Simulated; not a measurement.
# NaBe3, RPBE: a self-consistent calculation at fixed positions

Program: an electronic-structure code (development build), plane waves with its own PAW datasets. The cell is a crystal's, with a point defect. It was generated, and needn't be a real material.

## Input

Lengths are in Å, energies in eV and positions fractional. Keys for the starting density, mixing and convergence are left out.

```yaml
crystal:
  lattice:
    - [4.028705, 2.358251, -0.045482]
    - [-1.349612, 2.369874, -0.001446]
    - [-0.034314, -0.022413, 4.118709]
  atoms:
    - { symbol: Na, position: [0.16637, 0.510937, 0.255208] }
    - { symbol: Be, position: [0.663978, 0.983898, 0.269773] }
    - { symbol: Be, position: [0.353274, 0.999362, 0.75761] }
    - { symbol: Be, position: [0.829066, 0.473211, 0.746339] }
kpoints:
  mp_grid: { grid: [4, 7, 5], shift: [0.0, 0.0, 0.0] }
magnetization:
  spin_polarized: false
scf:
  occupations: { method: fermi_dirac }
  lower_state_search: "off"
hamiltonian:
  pseudopotentials: { kind: paw }
  xc: rpbe
basis:
  ecutwfc: 420
```

## Result

- Free energy: -1766.8338 eV per cell, -441.7085 eV per atom (its zero depends on the PAW datasets)
- Energy extrapolated to zero smearing: -1766.8119 eV per cell
- Valence electrons: 15
- k-points at the start of the run: 71
- Spin: not polarised

Electrons near each atom are the smooth valence density's integral over a sphere (radii in Å: Na 1.40, Be 1.31). The spheres may overlap, only waves up to 11 Å⁻¹ are summed, and the values aren't ionic charges.

| Atom | Electrons |
|---|---|
| Na 1 | 8.68 |
| Be 2 | 1.60 |
| Be 3 | 1.55 |
| Be 4 | 1.51 |

Long-wave Fourier components of the smooth valence density, as its integral over the cell times exp(-iG·r), in electrons:

| h k l | d, Å | Re | Im |
|---|---|---|---|
| 1 0 0 | 4.667 | 3.07 | -5.56 |
| 0 0 1 | 4.118 | -0.36 | -6.43 |
| 1 0 -1 | 3.119 | 5.28 | 3.21 |
| 1 0 1 | 3.058 | -5.46 | -3.04 |
| 0 1 0 | 2.727 | -6.00 | 0.40 |
| 1 1 0 | 2.367 | -2.88 | 5.19 |
| 1 -1 0 | 2.342 | -3.57 | 4.81 |
| 2 0 0 | 2.334 | -3.09 | -5.00 |
| 0 1 -1 | 2.275 | -0.24 | -5.71 |
| 0 1 1 | 2.273 | 0.61 | 5.68 |
| 1 1 -1 | 2.062 | -4.82 | -2.58 |
| 0 0 2 | 2.059 | -5.40 | 0.35 |
| 2 0 -1 | 2.048 | 4.81 | -2.54 |
| 1 -1 -1 | 2.044 | -4.39 | -3.20 |

This state isn't known to be the ground state.
